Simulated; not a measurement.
# Se4HgPb2, r2SCAN: a self-consistent calculation at fixed positions

Program: an electronic-structure code (development build), plane waves with its own PAW datasets. The cell is a known structure type with other elements put in, then strained and with its atoms displaced. It was generated, and needn't be a real material.

## Input

Lengths are in Å, energies in eV and positions fractional. Keys for the starting density, mixing and convergence are left out.

```yaml
crystal:
  lattice:
    - [0.137026, 5.986889, 0.079633]
    - [5.674102, 0.137026, 0.083908]
    - [2.819676, 2.980446, -5.923946]
  atoms:
    - { symbol: Se, position: [0.386907, 0.351443, 0.73908] }
    - { symbol: Se, position: [0.620667, 0.048429, 0.259] }
    - { symbol: Se, position: [0.989457, 0.826961, 0.693866] }
    - { symbol: Se, position: [0.131263, 0.717795, 0.220049] }
    - { symbol: Hg, position: [0.016098, 0.97971, 0.943164] }
    - { symbol: Pb, position: [0.715417, 0.240158, 0.56886] }
    - { symbol: Pb, position: [0.449822, 0.42506, 0.015547] }
kpoints:
  mp_grid: { grid: [4, 4, 3], shift: [0.0, 0.5, 0.5] }
magnetization:
  spin_polarized: false
scf:
  occupations: { method: fermi_dirac, width: 0.0274 }
  lower_state_search: "off"
hamiltonian:
  pseudopotentials: { kind: paw }
  xc: r2scan
basis:
  ecutwfc: 500
```

## Result

- Free energy: -59577.3775 eV per cell, -8511.0539 eV per atom (its zero depends on the PAW datasets)
- Energy extrapolated to zero smearing: -59577.3692 eV per cell
- Valence electrons: 112
- k-points at the start of the run: 24
- Spin: not polarised

Electrons near each atom are the smooth valence density's integral over a sphere (radii in Å: Se 1.40, Hg 1.40, Pb 1.40). The spheres may overlap, only waves up to 11 Å⁻¹ are summed, and the values aren't ionic charges.

| Atom | Electrons |
|---|---|
| Se 1 | 15.83 |
| Se 2 | 14.94 |
| Se 3 | 15.02 |
| Se 4 | 15.10 |
| Hg 5 | 18.93 |
| Pb 6 | 12.39 |
| Pb 7 | 12.11 |

Long-wave Fourier components of the smooth valence density, as its integral over the cell times exp(-iG·r), in electrons:

| h k l | d, Å | Re | Im |
|---|---|---|---|
| 0 0 1 | 6.002 | 13.3 | 9.04 |
| 1 0 0 | 5.409 | 6.74 | -3.15 |
| 1 0 1 | 5.298 | 9.18 | -7.56 |
| 0 1 0 | 5.182 | 16.3 | -3.00 |
| 0 1 1 | 5.070 | 14.3 | 0.65 |
| 1 1 1 | 4.213 | 9.81 | 12.7 |
| 1 -1 0 | 4.022 | 11.3 | -21.0 |
| 1 1 0 | 3.513 | 33.6 | 51.7 |
| 1 1 2 | 3.386 | 31.4 | -35.7 |
| 1 0 -1 | 3.366 | 1.63 | -20.5 |
| 1 -1 1 | 3.345 | 36.3 | 37.0 |
| 1 -1 -1 | 3.337 | 11.1 | -38.7 |
| 0 1 -1 | 3.313 | -7.54 | 9.73 |
| 1 0 2 | 3.287 | 4.27 | 10.0 |

This state isn't known to be the ground state.
